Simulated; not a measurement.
# Ho2As2, PBEsol +U: a self-consistent calculation at fixed positions

Program: an electronic-structure code (development build), plane waves with its own PAW datasets. The cell is a known structure type with other elements put in, at an estimated volume. It was generated, and needn't be a real material.

## Input

Lengths are in Å, energies in eV and positions fractional. Keys for the starting density, mixing and convergence are left out.

```yaml
crystal:
  lattice:
    - [5.70409235, 2.85204618, 2.85204618]
    - [2.85204618, 5.70409235, 2.85204618]
    - [2.85204618, 2.85204618, 5.70409235]
  atoms:
    - { symbol: Ho, position: [0.0, 0.0, 0.0], spin: 4.0 }
    - { symbol: Ho, position: [0.5, 0.5, 0.5], spin: 4.0 }
    - { symbol: As, position: [0.25, 0.25, 0.25] }
    - { symbol: As, position: [0.75, 0.75, 0.75] }
kpoints:
  mp_grid: { grid: [5, 5, 5], shift: [0.5, 0.5, 0.5] }
magnetization:
  spin_polarized: true
scf:
  occupations: { method: fermi_dirac }
hamiltonian:
  pseudopotentials: { kind: paw }
  xc: pbesol
  hubbard:
    projectors: all-electron-ortho-atomic
    sites: [{ species: Ho, l: f, u_eff: 4.33 }]
basis:
  ecutwfc: 420
```

## Result

- Free energy: -32046.5346 eV per cell, -8011.6337 eV per atom (its zero depends on the PAW datasets)
- Energy extrapolated to zero smearing: -32046.5228 eV per cell
- Valence electrons: 72
- k-points at the start of the run: 63 (the crystal's symmetry wasn't imposed)
- Spin: collinear
- Total spin moment of the cell: about 8.0 μB

Electrons near each atom are the smooth valence density's integral over a sphere (radii in Å: Ho 1.40, As 1.40). The spheres may overlap, only waves up to 11 Å⁻¹ are summed, and the values aren't ionic charges. The spin moments are the program's own, from other spheres that don't overlap.

| Atom | Electrons | Spin moment, μB |
|---|---|---|
| Ho 1 | 18.79 | 3.98 |
| Ho 2 | 18.79 | 3.98 |
| As 3 | 14.28 | -0.03 |
| As 4 | 14.28 | -0.03 |

Long-wave Fourier components of the smooth valence density, as its integral over the cell times exp(-iG·r), in electrons:

| h k l | d, Å | Re | Im |
|---|---|---|---|
| 2 2 2 | 3.293 | 6.97 | 0.00 |
| 1 0 1 | 3.293 | 6.96 | 0.00 |
| 0 1 1 | 3.293 | 6.96 | 0.00 |
| 1 1 0 | 3.293 | 6.96 | 0.00 |
| 1 2 1 | 2.852 | 45.3 | 0.00 |
| 1 1 2 | 2.852 | 45.3 | 0.00 |
| 2 1 1 | 2.852 | 45.3 | 0.00 |
| 2 3 3 | 2.017 | 33.0 | 0.00 |
| 3 2 3 | 2.017 | 33.0 | 0.00 |
| 3 3 2 | 2.017 | 33.0 | 0.00 |
| 0 1 -1 | 2.017 | 33.0 | 0.00 |
| 1 0 -1 | 2.017 | 33.0 | 0.00 |
| 1 -1 0 | 2.017 | 33.0 | 0.00 |
| 3 4 3 | 1.720 | 3.11 | 0.00 |

This state isn't known to be the ground state. An open f shell has many self-consistent states, and a run often ends in a higher one.
